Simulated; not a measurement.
# AsGe, PBE: a self-consistent calculation at fixed positions

Program: an electronic-structure code (development build), plane waves with its own PAW datasets. The system is an isolated atom, molecule or cluster in a periodic box.

## Input

Lengths are in Å, energies in eV and positions fractional. Keys for the starting density, mixing and convergence are left out.

```yaml
crystal:
  lattice:
    - [12.937135, 0.0, 0.0]
    - [0.0, 11.995866, 0.0]
    - [0.0, 0.0, 13.351093]
  atoms:
    - { symbol: As, position: [0.409543, 0.511498, 0.270958] }
    - { symbol: Ge, position: [0.538049, 0.608835, 0.461695] }
kpoints:
  mp_grid: { grid: [1, 1, 1], shift: [0.0, 0.0, 0.0] }
magnetization:
  spin_polarized: false
scf:
  occupations: { method: fermi_dirac }
  lower_state_search: "off"
hamiltonian:
  pseudopotentials: { kind: paw }
  xc: pbe
basis:
  ecutwfc: 420
```

## Result

- Free energy: -9145.2907 eV per cell, -4572.6453 eV per atom (its zero depends on the PAW datasets)
- Energy extrapolated to zero smearing: -9145.1745 eV per cell
- Valence electrons: 29
- k-points at the start of the run: 1
- Spin: not polarised

Electrons near each atom are the smooth valence density's integral over a sphere (radii in Å: As 1.40, Ge 1.40). The spheres may overlap, only waves up to 11 Å⁻¹ are summed, and the values aren't ionic charges.

| Atom | Electrons |
|---|---|
| As 1 | 13.46 |
| Ge 2 | 12.24 |

Long-wave Fourier components of the smooth valence density, as its integral over the cell times exp(-iG·r), in electrons:

| h k l | d, Å | Re | Im |
|---|---|---|---|
| 0 0 1 | 13.351 | -15.1 | -17.9 |
| 1 0 0 | 12.937 | -25.5 | -4.73 |
| 0 1 0 | 11.996 | -25.0 | 9.54 |
| 1 0 1 | 9.291 | 7.12 | 13.1 |
| 1 0 -1 | 9.291 | 20.9 | -17.0 |
| 0 1 1 | 8.923 | 14.8 | 8.40 |
| 0 1 -1 | 8.923 | 8.75 | -24.7 |
| 1 1 0 | 8.796 | 20.5 | -3.65 |
| 1 -1 0 | 8.796 | 23.2 | 14.1 |
| 1 1 1 | 7.345 | -5.06 | -5.04 |
| 1 1 -1 | 7.345 | -13.2 | 23.0 |
| 1 -1 1 | 7.345 | -3.14 | -20.2 |
| 1 -1 -1 | 7.345 | -22.2 | 7.35 |
| 0 0 2 | 6.676 | -2.06 | 9.47 |

This state isn't known to be the ground state.
